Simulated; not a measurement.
# Sn3Rh3Tm3, r2SCAN: a self-consistent calculation at fixed positions

Program: an electronic-structure code (development build), plane waves with its own PAW datasets. The cell is a crystal's, with a point defect. It was generated, and needn't be a real material.

## Input

Lengths are in Å, energies in eV and positions fractional. Keys for the starting density, mixing and convergence are left out.

```yaml
crystal:
  lattice:
    - [3.836306, 6.758419, -0.010249]
    - [-3.867748, 6.776572, -0.013886]
    - [0.001781, -0.006822, 3.794334]
  atoms:
    - { symbol: Sn, position: [0.741867, 0.256877, 0.482222] }
    - { symbol: Sn, position: [0.268971, 0.995706, 0.510483] }
    - { symbol: Rh, position: [0.996566, 0.733515, 0.512705] }
    - { symbol: Rh, position: [0.329618, 0.341746, 0.511043] }
    - { symbol: Rh, position: [0.669843, 0.662574, 0.510346] }
    - { symbol: Tm, position: [0.393617, 0.601312, 0.997994] }
    - { symbol: Tm, position: [0.591525, 0.002423, 0.005934] }
    - { symbol: Tm, position: [0.99165, 0.406508, 0.017004] }
    - { symbol: Sn, position: [0.003364, 0.001325, 0.00681] }
kpoints:
  mp_grid: { grid: [3, 3, 5], shift: [0.0, 0.5, 0.5] }
magnetization:
  spin_polarized: false
scf:
  occupations: { method: fermi_dirac }
  lower_state_search: standard
hamiltonian:
  pseudopotentials: { kind: paw }
  xc: r2scan
basis:
  ecutwfc: 500
```

## Result

- Free energy: -76131.6170 eV per cell, -8459.0686 eV per atom (its zero depends on the PAW datasets)
- Energy extrapolated to zero smearing: -76131.0903 eV per cell
- Valence electrons: 162
- k-points at the start of the run: 23
- Spin: not polarised

Electrons near each atom are the smooth valence density's integral over a sphere (radii in Å: Sn 1.40, Rh 1.40, Tm 1.40). The spheres may overlap, only waves up to 11 Å⁻¹ are summed, and the values aren't ionic charges.

| Atom | Electrons |
|---|---|
| Sn 1 | 12.40 |
| Sn 2 | 12.39 |
| Rh 3 | 16.07 |
| Rh 4 | 16.17 |
| Rh 5 | 16.19 |
| Tm 6 | 20.86 |
| Tm 7 | 20.85 |
| Tm 8 | 20.87 |
| Sn 9 | 12.60 |

Long-wave Fourier components of the smooth valence density, as the integral over the cell of the density times exp(-iG·r), in electrons:

| h k l | d, Å | Re | Im |
|---|---|---|---|
| 1 1 0 | 6.767 | -6.71 | 2.81 |
| 0 1 0 | 6.709 | -7.36 | 4.06 |
| 1 0 0 | 6.682 | -2.30 | -0.37 |
| 1 2 0 | 3.901 | -1.34 | 13.6 |
| 2 1 0 | 3.885 | 3.14 | -15.6 |
| 1 -1 0 | 3.852 | -2.61 | 12.7 |
| 0 0 1 | 3.794 | 5.33 | -0.47 |
| 2 2 0 | 3.384 | 13.1 | 0.22 |
| 0 2 0 | 3.354 | 15.3 | -2.14 |
| 2 0 0 | 3.341 | 17.9 | 4.04 |
| 1 1 -1 | 3.315 | 4.22 | -3.06 |
| 0 1 -1 | 3.306 | 6.46 | -2.70 |
| 1 1 1 | 3.305 | 1.97 | -3.36 |
| 1 0 -1 | 3.301 | -2.65 | 0.79 |

This state isn't known to be the ground state. Spin polarisation was switched off, and a magnetic state may lie much lower.
